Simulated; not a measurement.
# LiEr2F6Ti, r2SCAN: a self-consistent calculation at fixed positions

Program: an electronic-structure code (development build), plane waves with its own PAW datasets. The cell is a known structure type with other elements put in, at an estimated volume. It was generated, and needn't be a real material.

## Input

Lengths are in Å, energies in eV and positions fractional. Keys for the starting density, mixing and convergence are left out.

```yaml
crystal:
  lattice:
    - [2.79638082, 4.84347172, 0.0]
    - [-2.79638082, 4.84347172, 0.0]
    - [0.0, 0.0, 4.55189405]
  atoms:
    - { symbol: Li, position: [0.0, 0.0, 0.5], spin: 0.0 }
    - { symbol: Er, position: [0.3333, 0.3333, 0.2699], spin: 3.0 }
    - { symbol: Er, position: [0.6666, 0.6667, 0.7301], spin: -3.0 }
    - { symbol: F, position: [0.1388, 0.1392, 0.7618], spin: 0.0 }
    - { symbol: F, position: [0.722, 0.1388, 0.7618], spin: 0.0 }
    - { symbol: F, position: [0.1392, 0.722, 0.7618], spin: 0.0 }
    - { symbol: F, position: [0.278, 0.8608, 0.2382], spin: 0.0 }
    - { symbol: F, position: [0.8608, 0.8612, 0.2382], spin: 0.0 }
    - { symbol: F, position: [0.8612, 0.278, 0.2382], spin: 0.0 }
    - { symbol: Ti, position: [0.0, 0.0, 0.0], spin: 1.0 }
kpoints:
  mp_grid: { grid: [4, 4, 4], shift: [0.0, 0.0, 0.0] }
magnetization:
  spin_polarized: true
scf:
  occupations: { method: cold, width: 0.2946 }
hamiltonian:
  pseudopotentials: { kind: paw }
  xc: r2scan
basis:
  ecutwfc: 500
```

## Result

- Free energy: -31770.7657 eV per cell, -3177.0766 eV per atom (its zero depends on the PAW datasets)
- Energy extrapolated to zero smearing: -31770.7513 eV per cell
- Valence electrons: 101
- k-points at the start of the run: 36
- Spin: collinear
- Total spin moment of the cell: about 2.9 μB

Electrons near each atom are the smooth valence density's integral over a sphere (radii in Å: Li 1.40, Er 1.40, F 0.96, Ti 1.40). The spheres may overlap, only waves up to 11 Å⁻¹ are summed, and the values aren't ionic charges. The spin moments are the program's own, from other spheres that don't overlap.

| Atom | Electrons | Spin moment, μB |
|---|---|---|
| Li 1 | 6.27 | 0.00 |
| Er 2 | 19.89 | 2.68 |
| Er 3 | 19.88 | -2.08 |
| F 4 | 6.89 | 0.03 |
| F 5 | 6.89 | 0.03 |
| F 6 | 6.89 | 0.03 |
| F 7 | 6.89 | 0.03 |
| F 8 | 6.89 | 0.03 |
| F 9 | 6.89 | 0.03 |
| Ti 10 | 15.39 | 0.62 |

Long-wave Fourier components of the smooth valence density, as its integral over the cell times exp(-iG·r), in electrons:

| h k l | d, Å | Re | Im |
|---|---|---|---|
| 1 0 0 | 4.843 | 7.91 | -0.02 |
| 0 1 0 | 4.843 | 7.94 | -0.01 |
| 1 1 0 | 4.843 | 7.90 | 0.00 |
| 0 0 1 | 4.552 | 5.20 | -0.01 |
| 0 1 1 | 3.317 | -11.4 | 0.00 |
| 0 1 -1 | 3.317 | 29.0 | -0.02 |
| 1 0 1 | 3.317 | -11.4 | -0.01 |
| 1 0 -1 | 3.317 | 29.0 | 0.01 |
| 1 1 1 | 3.317 | 29.0 | 0.00 |
| 1 1 -1 | 3.317 | -11.4 | 0.01 |
| 1 -1 0 | 2.796 | 28.9 | 0.09 |
| 2 1 0 | 2.796 | 29.0 | -0.03 |
| 1 2 0 | 2.796 | 28.9 | 0.03 |
| 2 0 0 | 2.422 | -16.8 | -0.03 |

A later search on this cell and these settings reached a state 9.0 meV per atom lower, so the state above isn't the ground state. An open f shell has many self-consistent states, and a run often ends in a higher one.
